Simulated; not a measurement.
# Se4Na4K4, a composed functional: a self-consistent calculation at fixed positions

Program: an electronic-structure code (development build), plane waves with its own PAW datasets. The cell is a crystal's, with a point defect. It was generated, and needn't be a real material. It carries a charge of -1 e.

## Input

Lengths are in Å, energies in eV and positions fractional. Keys for the starting density, mixing and convergence are left out.

```yaml
crystal:
  lattice:
    - [8.16975, 0.008937, 0.008283]
    - [0.005339, 4.918823, 0.006155]
    - [0.008887, 0.011054, 8.780791]
  atoms:
    - { symbol: Se, position: [0.210605, 0.241423, 0.399067] }
    - { symbol: Se, position: [0.275071, 0.727895, 0.904751] }
    - { symbol: Se, position: [0.722787, 0.238481, 0.101291] }
    - { symbol: Se, position: [0.786096, 0.72846, 0.593146] }
    - { symbol: Na, position: [0.351315, 0.262417, 0.073192] }
    - { symbol: Na, position: [0.138858, 0.743658, 0.587332] }
    - { symbol: K, position: [0.854415, 0.249621, 0.416674] }
    - { symbol: Na, position: [0.646686, 0.751563, 0.936088] }
    - { symbol: K, position: [0.504017, 0.239308, 0.67982] }
    - { symbol: Na, position: [0.007426, 0.733531, 0.182609] }
    - { symbol: K, position: [0.972207, 0.250855, 0.808704] }
    - { symbol: K, position: [0.50842, 0.726565, 0.315039] }
kpoints:
  mp_grid: { grid: [3, 4, 2], shift: [0.0, 0.5, 0.0] }
magnetization:
  spin_polarized: false
scf:
  occupations: { method: fermi_dirac, width: 0.0115 }
  lower_state_search: "off"
hamiltonian:
  pseudopotentials: { kind: paw }
  xc: { exchange: b88, correlation: pbe }
total_charge: -1
basis:
  ecutwfc: 420
```

## Result

- Free energy: -34049.6432 eV per cell, -2837.4703 eV per atom (its zero depends on the PAW datasets)
- Energy extrapolated to zero smearing: -34049.6416 eV per cell
- Valence electrons: 137
- k-points at the start of the run: 12
- Spin: not polarised

Electrons near each atom are the smooth valence density's integral over a sphere (radii in Å: Se 1.40, Na 1.40, K 1.40). The spheres may overlap, only waves up to 11 Å⁻¹ are summed, and the values aren't ionic charges.

| Atom | Electrons |
|---|---|
| Se 1 | 15.02 |
| Se 2 | 15.01 |
| Se 3 | 15.04 |
| Se 4 | 15.09 |
| Na 5 | 8.30 |
| Na 6 | 8.29 |
| K 7 | 7.98 |
| Na 8 | 8.29 |
| K 9 | 7.85 |
| Na 10 | 8.19 |
| K 11 | 7.85 |
| K 12 | 7.85 |

Long-wave Fourier components of the smooth valence density, as the integral over the cell of the density times exp(-iG·r), in electrons:

| h k l | d, Å | Re | Im |
|---|---|---|---|
| 0 0 1 | 8.781 | 0.71 | -1.47 |
| 1 0 0 | 8.170 | 2.71 | 1.54 |
| 1 0 1 | 5.987 | -14.8 | -0.36 |
| 1 0 -1 | 5.975 | -14.5 | -0.53 |
| 0 1 0 | 4.919 | -4.27 | 1.40 |
| 0 0 2 | 4.390 | 16.1 | -3.02 |
| 0 1 1 | 4.296 | -19.5 | -0.69 |
| 0 1 -1 | 4.287 | 19.1 | 1.27 |
| 1 1 0 | 4.218 | 0.21 | 2.91 |
| 1 -1 0 | 4.210 | -0.76 | -0.76 |
| 2 0 0 | 4.085 | -29.1 | -1.52 |
| 1 0 2 | 3.871 | 25.6 | -1.49 |
| 1 0 -2 | 3.864 | -29.9 | 0.98 |
| 1 1 1 | 3.807 | 21.1 | 5.38 |

This state isn't known to be the ground state.
